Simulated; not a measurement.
# Hf7O16, r2SCAN: a self-consistent calculation at fixed positions

Program: an electronic-structure code (development build), plane waves with its own PAW datasets. The cell is a crystal's, with a point defect. It was generated, and needn't be a real material.

## Input

Lengths are in Å, energies in eV and positions fractional. Keys for the starting density, mixing and convergence are left out.

```yaml
crystal:
  lattice:
    - [0.0, 5.03605181, 5.03605181]
    - [5.03605181, 0.0, 5.03605181]
    - [5.03605181, 5.03605181, 0.0]
  atoms:
    - { symbol: Hf, position: [0.0, 0.0, 0.5] }
    - { symbol: Hf, position: [0.0, 0.5, 0.0] }
    - { symbol: Hf, position: [0.0, 0.5, 0.5] }
    - { symbol: Hf, position: [0.5, 0.0, 0.0] }
    - { symbol: Hf, position: [0.5, 0.0, 0.5] }
    - { symbol: Hf, position: [0.5, 0.5, 0.0] }
    - { symbol: Hf, position: [0.5, 0.5, 0.5] }
    - { symbol: O, position: [0.124391744, 0.124391744, 0.124391744], spin: 0.5 }
    - { symbol: O, position: [0.124391744, 0.124391744, 0.626824768], spin: 0.5 }
    - { symbol: O, position: [0.124391744, 0.626824768, 0.124391744], spin: 0.5 }
    - { symbol: O, position: [0.125, 0.625, 0.625] }
    - { symbol: O, position: [0.626824768, 0.124391744, 0.124391744], spin: 0.5 }
    - { symbol: O, position: [0.625, 0.125, 0.625] }
    - { symbol: O, position: [0.625, 0.625, 0.125] }
    - { symbol: O, position: [0.625, 0.625, 0.625] }
    - { symbol: O, position: [0.375, 0.375, 0.375] }
    - { symbol: O, position: [0.375, 0.375, 0.875] }
    - { symbol: O, position: [0.375, 0.875, 0.375] }
    - { symbol: O, position: [0.373175232, 0.875608256, 0.875608256], spin: 0.5 }
    - { symbol: O, position: [0.875, 0.375, 0.375] }
    - { symbol: O, position: [0.875608256, 0.373175232, 0.875608256], spin: 0.5 }
    - { symbol: O, position: [0.875608256, 0.875608256, 0.373175232], spin: 0.5 }
    - { symbol: O, position: [0.875608256, 0.875608256, 0.875608256], spin: 0.5 }
kpoints:
  mp_grid: { grid: [3, 3, 3], shift: [0.0, 0.0, 0.0] }
magnetization:
  spin_polarized: true
scf:
  occupations: { method: fermi_dirac, width: 0.0311 }
hamiltonian:
  pseudopotentials: { kind: paw }
  xc: r2scan
basis:
  ecutwfc: 500
```

## Result

- Free energy: -119258.4938 eV per cell, -5185.1519 eV per atom (its zero depends on the PAW datasets)
- Energy extrapolated to zero smearing: -119258.4853 eV per cell
- Valence electrons: 278
- k-points at the start of the run: 4
- Spin: collinear

Electrons near each atom are the smooth valence density's integral over a sphere (radii in Å: Hf 1.40, O 0.95). The spheres may overlap, only waves up to 11 Å⁻¹ are summed, and the values aren't ionic charges. The spin moments are the program's own, from other spheres that don't overlap.

| Atom | Electrons | Spin moment, μB |
|---|---|---|
| Hf 1 | 24.15 | -0.02 |
| Hf 2 | 24.15 | -0.02 |
| Hf 3 | 24.15 | -0.02 |
| Hf 4 | 24.15 | -0.02 |
| Hf 5 | 24.15 | -0.02 |
| Hf 6 | 24.15 | -0.02 |
| Hf 7 | 24.15 | 0.01 |
| O 8 | 5.66 | 0.44 |
| O 9 | 5.66 | 0.44 |
| O 10 | 5.66 | 0.44 |
| O 11 | 5.86 | 0.07 |
| O 12 | 5.66 | 0.44 |
| O 13 | 5.86 | 0.07 |
| O 14 | 5.86 | 0.07 |
| O 15 | 5.86 | 0.07 |
| O 16 | 5.86 | 0.07 |
| O 17 | 5.86 | 0.07 |
| O 18 | 5.86 | 0.07 |
| O 19 | 5.66 | 0.44 |
| O 20 | 5.86 | 0.07 |
| O 21 | 5.66 | 0.44 |
| O 22 | 5.66 | 0.44 |
| O 23 | 5.66 | 0.44 |

Long-wave Fourier components of the smooth valence density, as its integral over the cell times exp(-iG·r), in electrons:

| h k l | d, Å | Re | Im |
|---|---|---|---|
| 0 0 1 | 5.815 | -22.5 | 0.00 |
| 0 1 0 | 5.815 | -22.5 | 0.00 |
| 1 0 0 | 5.815 | -22.5 | 0.00 |
| 1 1 1 | 5.815 | -22.5 | 0.00 |
| 0 1 1 | 5.036 | -21.4 | 0.00 |
| 1 0 1 | 5.036 | -21.4 | 0.00 |
| 1 1 0 | 5.036 | -21.4 | 0.00 |
| 0 1 -1 | 3.561 | -19.1 | 0.00 |
| 1 0 -1 | 3.561 | -19.1 | 0.00 |
| 1 1 2 | 3.561 | -19.1 | 0.00 |
| 1 2 1 | 3.561 | -19.1 | 0.00 |
| 1 -1 0 | 3.561 | -19.1 | 0.00 |
| 2 1 1 | 3.561 | -19.1 | 0.00 |
| 0 1 2 | 3.037 | -17.2 | 0.00 |

This state isn't known to be the ground state.
